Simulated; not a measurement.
# Al4Zn2Se8, a composed functional: a self-consistent calculation at fixed positions

Program: an electronic-structure code (development build), plane waves with its own PAW datasets. The cell is a slab in vacuum. It was generated, and needn't be a real material.

## Input

Lengths are in Å, energies in eV and positions fractional. Keys for the starting density, mixing and convergence are left out.

```yaml
crystal:
  lattice:
    - [7.303232, 0.0, 0.0]
    - [3.743503, -6.348765, 0.0]
    - [0.0, 0.0, 21.90743309]
  atoms:
    - { symbol: Al, position: [0.998804, 0.038782, 0.39738363] }
    - { symbol: Al, position: [0.023853, 0.540615, 0.38893105] }
    - { symbol: Al, position: [0.186519, 0.212604, 0.53659301] }
    - { symbol: Al, position: [0.545327, 0.043525, 0.38799616] }
    - { symbol: Zn, position: [0.559962, 0.508762, 0.49184871] }
    - { symbol: Zn, position: [0.840349, 0.887585, 0.55570707] }
    - { symbol: Se, position: [0.333077, 0.385639, 0.466466] }
    - { symbol: Se, position: [0.99444, 0.506987, 0.61200384] }
    - { symbol: Se, position: [0.477824, 0.556121, 0.60893726] }
    - { symbol: Se, position: [0.517544, 0.016159, 0.60090481] }
    - { symbol: Se, position: [0.350351, 0.928827, 0.45448583] }
    - { symbol: Se, position: [0.022456, 0.101134, 0.60899025] }
    - { symbol: Se, position: [0.907262, 0.384748, 0.46654321] }
    - { symbol: Se, position: [0.840052, 0.87886, 0.4495669] }
kpoints:
  mp_grid: { grid: [3, 3, 1], shift: [0.5, 0.0, 0.0] }
magnetization:
  spin_polarized: false
scf:
  occupations: { method: fermi_dirac }
  lower_state_search: "off"
hamiltonian:
  pseudopotentials: { kind: paw }
  xc: { exchange: { rpw86: 0.22, slater: 0.78 }, correlation: pbesol }
efield:
  axis: 3
  dipole_correction: true
  amplitude: 0.138
basis:
  ecutwfc: 420
```

## Result

- Free energy: -51632.7969 eV per cell, -3688.0569 eV per atom (its zero depends on the PAW datasets)
- Energy extrapolated to zero smearing: -51632.6169 eV per cell
- Valence electrons: 164
- k-points at the start of the run: 5
- Spin: not polarised

Electrons near each atom are the smooth valence density's integral over a sphere (radii in Å: Al 1.40, Zn 1.40, Se 1.40). The spheres may overlap, only waves up to 11 Å⁻¹ are summed, and the values aren't ionic charges.

| Atom | Electrons |
|---|---|
| Al 1 | 1.91 |
| Al 2 | 1.96 |
| Al 3 | 2.46 |
| Al 4 | 2.00 |
| Zn 5 | 11.36 |
| Zn 6 | 11.33 |
| Se 7 | 15.11 |
| Se 8 | 14.72 |
| Se 9 | 14.55 |
| Se 10 | 14.87 |
| Se 11 | 15.04 |
| Se 12 | 14.77 |
| Se 13 | 15.24 |
| Se 14 | 15.32 |

Long-wave Fourier components of the smooth valence density, as its integral over the cell times exp(-iG·r), in electrons:

| h k l | d, Å | Re | Im |
|---|---|---|---|
| 0 0 1 | 21.907 | -143 | 22.3 |
| 0 0 2 | 10.954 | 91.3 | -29.9 |
| 0 0 3 | 7.303 | -31.3 | 15.7 |
| 1 1 0 | 6.370 | -11.2 | -3.43 |
| 0 1 0 | 6.349 | -0.42 | -2.22 |
| 1 0 0 | 6.291 | 2.63 | 5.50 |
| 1 1 1 | 6.117 | 13.5 | 2.60 |
| 1 1 -1 | 6.117 | 5.18 | 1.74 |
| 0 1 1 | 6.098 | 2.17 | -0.27 |
| 0 1 -1 | 6.098 | -0.47 | 3.81 |
| 1 0 1 | 6.047 | -2.50 | -4.12 |
| 1 0 -1 | 6.047 | 0.47 | -6.61 |
| 1 1 2 | 5.507 | -9.67 | 0.00 |
| 1 1 -2 | 5.507 | 0.18 | 1.57 |

This state isn't known to be the ground state.
